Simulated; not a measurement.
# ClBi2O4Yb, PBE +U: a self-consistent calculation at fixed positions

Program: an electronic-structure code (development build), plane waves with its own PAW datasets. The cell is a slab in vacuum. It was generated, and needn't be a real material.

## Input

Lengths are in Å, energies in eV and positions fractional. Keys for the starting density, mixing and convergence are left out.

```yaml
crystal:
  lattice:
    - [8.331584, 0.0, 0.0]
    - [-0.255824, 8.577545, 0.0]
    - [0.0, 0.0, 11.976938]
  atoms:
    - { symbol: Cl, position: [0.072289, 0.522938, 0.045474] }
    - { symbol: Bi, position: [0.801099, 0.687478, 0.103444] }
    - { symbol: Bi, position: [0.827627, 0.261061, 0.124569] }
    - { symbol: O, position: [0.314016, 0.834882, 0.100589] }
    - { symbol: O, position: [0.604504, 0.87769, 0.033602] }
    - { symbol: O, position: [0.296091, 0.148508, 0.112619] }
    - { symbol: O, position: [0.589039, 0.119113, 0.03877] }
    - { symbol: Yb, position: [0.08035, 0.003405, 0.044578] }
kpoints:
  mp_grid: { grid: [2, 2, 1], shift: [0.0, 0.0, 0.0] }
magnetization:
  spin_polarized: true
scf:
  occupations: { method: fermi_dirac, width: 0.045 }
hamiltonian:
  pseudopotentials: { kind: paw }
  xc: pbe
  hubbard:
    projectors: all-electron-ortho-atomic
    sites: [{ species: Yb, l: f, u_eff: 4.15 }]
basis:
  ecutwfc: 420
```

## Result

- Free energy: -41922.4735 eV per cell, -5240.3092 eV per atom (its zero depends on the PAW datasets)
- Energy extrapolated to zero smearing: -41922.4549 eV per cell
- Valence electrons: 85
- k-points at the start of the run: 4
- Spin: collinear
- Total spin moment of the cell: about 3.0 μB

Electrons near each atom are the smooth valence density's integral over a sphere (radii in Å: Cl 1.28, Bi 1.40, O 0.95, Yb 1.40). The spheres may overlap, only waves up to 11 Å⁻¹ are summed, and the values aren't ionic charges. The spin moments are the program's own, from other spheres that don't overlap.

| Atom | Electrons | Spin moment, μB |
|---|---|---|
| Cl 1 | 6.08 | -0.05 |
| Bi 2 | 12.57 | -0.12 |
| Bi 3 | 12.60 | -0.12 |
| O 4 | 5.18 | 1.32 |
| O 5 | 5.21 | 0.63 |
| O 6 | 5.26 | 1.03 |
| O 7 | 5.18 | 0.87 |
| Yb 8 | 22.01 | 0.07 |

Eigenvalues of the Hubbard occupation matrices (spin up; spin down):

- Yb 8 4f: 0.99 0.99 1.00 1.00 1.00 1.00 1.00; 0.95 0.97 0.98 0.99 1.00 1.00 1.00

Long-wave Fourier components of the smooth valence density, as its integral over the cell times exp(-iG·r), in electrons:

| h k l | d, Å | Re | Im |
|---|---|---|---|
| 0 0 1 | 11.977 | 71.0 | -37.0 |
| 0 1 0 | 8.578 | 24.7 | -0.18 |
| 1 0 0 | 8.328 | 21.9 | 6.48 |
| 0 1 1 | 6.974 | 21.5 | -5.30 |
| 0 1 -1 | 6.974 | 25.4 | 7.93 |
| 1 0 1 | 6.837 | 24.8 | -6.06 |
| 1 0 -1 | 6.837 | 12.5 | 12.0 |
| 1 -1 0 | 6.066 | 2.38 | -11.7 |
| 0 0 2 | 5.989 | 39.0 | -54.7 |
| 1 1 0 | 5.888 | 2.29 | -16.1 |
| 1 -1 1 | 5.412 | -2.20 | -8.66 |
| 1 -1 -1 | 5.412 | 9.78 | -11.0 |
| 1 1 1 | 5.284 | -7.38 | -12.9 |
| 1 1 -1 | 5.284 | 11.8 | -11.7 |

This state isn't known to be the ground state.
